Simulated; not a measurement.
# LuSbB2O6, PBE: a self-consistent calculation at fixed positions

Program: an electronic-structure code (development build), plane waves with its own PAW datasets. The cell is a known structure type with other elements put in, then strained and with its atoms displaced. It was generated, and needn't be a real material.

## Input

Lengths are in Å, energies in eV and positions fractional. Keys for the starting density, mixing and convergence are left out.

```yaml
crystal:
  lattice:
    - [2.450199, 4.039274, 0.038213]
    - [-2.46196, 4.046065, 0.022922]
    - [-2.441168, 1.389892, 5.219436]
  atoms:
    - { symbol: Lu, position: [0.996124, 0.994715, 0.003891] }
    - { symbol: Sb, position: [0.505607, 0.996531, 0.488442] }
    - { symbol: B, position: [0.252651, 0.504096, 0.727385] }
    - { symbol: B, position: [0.76622, 0.475402, 0.283837] }
    - { symbol: O, position: [0.526013, 0.211583, 0.732004] }
    - { symbol: O, position: [0.283709, 0.76593, 0.73521] }
    - { symbol: O, position: [0.95011, 0.547462, 0.713991] }
    - { symbol: O, position: [0.491457, 0.784565, 0.279659] }
    - { symbol: O, position: [0.71991, 0.224864, 0.276225] }
    - { symbol: O, position: [0.035244, 0.445005, 0.271944] }
kpoints:
  mp_grid: { grid: [5, 5, 4], shift: [0.0, 0.0, 0.5] }
magnetization:
  spin_polarized: false
scf:
  occupations: { method: fermi_dirac }
  lower_state_search: "off"
hamiltonian:
  pseudopotentials: { kind: paw }
  xc: pbe
basis:
  ecutwfc: 420
```

## Result

- Free energy: -24937.0344 eV per cell, -2493.7034 eV per atom (its zero depends on the PAW datasets)
- Energy extrapolated to zero smearing: -24937.0327 eV per cell
- Valence electrons: 82
- k-points at the start of the run: 50
- Spin: not polarised

Electrons near each atom are the smooth valence density's integral over a sphere (radii in Å: Lu 1.40, Sb 1.40, B 1.15, O 0.95). The spheres may overlap, only waves up to 11 Å⁻¹ are summed, and the values aren't ionic charges.

| Atom | Electrons |
|---|---|
| Lu 1 | 22.84 |
| Sb 2 | 14.05 |
| B 3 | 5.70 |
| B 4 | 6.23 |
| O 5 | 5.94 |
| O 6 | 5.99 |
| O 7 | 5.98 |
| O 8 | 5.96 |
| O 9 | 6.06 |
| O 10 | 6.10 |

Long-wave Fourier components of the smooth valence density, as its integral over the cell times exp(-iG·r), in electrons:

| h k l | d, Å | Re | Im |
|---|---|---|---|
| 0 0 1 | 5.216 | 3.56 | -1.27 |
| 1 0 0 | 4.063 | 6.74 | 1.88 |
| 0 1 1 | 4.062 | 7.13 | -1.03 |
| 1 1 0 | 3.900 | 7.30 | 0.77 |
| 0 1 0 | 3.699 | 20.1 | 0.45 |
| 1 0 -1 | 3.675 | 19.9 | -0.28 |
| 1 1 1 | 3.614 | 19.5 | 2.20 |
| 1 0 1 | 2.879 | 32.8 | -0.68 |
| 0 1 2 | 2.867 | 32.8 | 2.28 |
| 1 1 -1 | 2.790 | 33.6 | 0.51 |
| 0 0 2 | 2.608 | -1.72 | 0.95 |
| 0 1 -1 | 2.507 | 11.7 | 1.35 |
| 1 1 2 | 2.493 | 11.0 | 0.39 |
| 1 0 -2 | 2.492 | 11.1 | 3.10 |

This state isn't known to be the ground state.
